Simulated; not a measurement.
# Sn2Se8Cu4Ba2, revPBE +U: a self-consistent calculation at fixed positions

Program: an electronic-structure code (development build), plane waves with its own PAW datasets. The cell is a slab in vacuum. It was generated, and needn't be a real material.

## Input

Lengths are in Å, energies in eV and positions fractional. Keys for the starting density, mixing and convergence are left out.

```yaml
crystal:
  lattice:
    - [6.986225, 0.0, 0.0]
    - [3.519592, -12.439801, 0.0]
    - [0.0, 0.0, 14.508964]
  atoms:
    - { symbol: Sn, position: [0.408296, 0.231116, 0.034991] }
    - { symbol: Sn, position: [0.664282, 0.711437, 0.059599] }
    - { symbol: Se, position: [0.035594, 0.215784, 0.058711] }
    - { symbol: Se, position: [0.289906, 0.733896, 0.03971] }
    - { symbol: Se, position: [0.604611, 0.145142, 0.172883] }
    - { symbol: Se, position: [0.364581, 0.592702, 0.265256] }
    - { symbol: Se, position: [0.189166, 0.93313, 0.239493] }
    - { symbol: Se, position: [0.758973, 0.817515, 0.196242] }
    - { symbol: Se, position: [0.460639, 0.422198, 0.014665] }
    - { symbol: Se, position: [0.903447, 0.523898, 0.071995] }
    - { symbol: Cu, position: [0.514062, 0.992816, 0.2416], spin: 1.0 }
    - { symbol: Cu, position: [0.136701, 0.756072, 0.200237], spin: -1.0 }
    - { symbol: Cu, position: [0.40467, 0.18638, 0.328978], spin: 1.0 }
    - { symbol: Cu, position: [0.239772, 0.560448, 0.118509], spin: -1.0 }
    - { symbol: Ba, position: [0.943008, 0.971803, 0.044029] }
    - { symbol: Ba, position: [0.732782, 0.374047, 0.226906] }
kpoints:
  mp_grid: { grid: [3, 2, 1], shift: [0.0, 0.0, 0.0] }
magnetization:
  spin_polarized: true
scf:
  occupations: { method: cold, width: 0.0153 }
hamiltonian:
  pseudopotentials: { kind: paw }
  xc: revpbe
  hubbard:
    projectors: all-electron-ortho-atomic
    sites: [{ species: Cu, l: d, u_eff: 2.59 }]
basis:
  ecutwfc: 420
```

## Result

- Free energy: -94279.2214 eV per cell, -5892.4513 eV per atom (its zero depends on the PAW datasets)
- Energy extrapolated to zero smearing: -94279.2214 eV per cell
- Valence electrons: 252
- k-points at the start of the run: 4
- Spin: collinear

Electrons near each atom are the smooth valence density's integral over a sphere (radii in Å: Sn 1.40, Se 1.40, Cu 1.40, Ba 1.40). The spheres may overlap, only waves up to 11 Å⁻¹ are summed, and the values aren't ionic charges. The spin moments are the program's own, from other spheres that don't overlap.

| Atom | Electrons | Spin moment, μB |
|---|---|---|
| Sn 1 | 12.20 | -0.01 |
| Sn 2 | 12.19 | -0.02 |
| Se 3 | 14.89 | -0.01 |
| Se 4 | 14.99 | 0.04 |
| Se 5 | 15.08 | -0.01 |
| Se 6 | 14.94 | 0.03 |
| Se 7 | 14.88 | 0.20 |
| Se 8 | 14.98 | 0.01 |
| Se 9 | 14.89 | -0.10 |
| Se 10 | 14.92 | -0.06 |
| Cu 11 | 18.30 | 0.02 |
| Cu 12 | 18.44 | 0.08 |
| Cu 13 | 18.03 | -0.05 |
| Cu 14 | 18.43 | -0.06 |
| Ba 15 | 7.31 | -0.01 |
| Ba 16 | 7.28 | 0.00 |

Long-wave Fourier components of the smooth valence density, as its integral over the cell times exp(-iG·r), in electrons:

| h k l | d, Å | Re | Im |
|---|---|---|---|
| 0 0 1 | 14.509 | 120 | -163 |
| 0 1 0 | 12.440 | -0.22 | 16.3 |
| 0 1 1 | 9.444 | -5.88 | -5.53 |
| 0 1 -1 | 9.444 | -46.3 | 30.3 |
| 0 0 2 | 7.255 | -23.0 | -87.9 |
| 1 1 0 | 6.730 | 6.68 | 40.0 |
| 1 0 0 | 6.722 | -36.4 | -39.9 |
| 0 1 2 | 6.267 | -16.2 | -6.92 |
| 0 1 -2 | 6.267 | -72.7 | -38.5 |
| 0 2 0 | 6.220 | -18.1 | -27.6 |
| 1 1 1 | 6.105 | 45.5 | 11.4 |
| 1 1 -1 | 6.105 | -18.0 | 11.1 |
| 1 0 1 | 6.099 | -21.8 | 18.1 |
| 1 0 -1 | 6.099 | 30.1 | -36.5 |

This state isn't known to be the ground state.
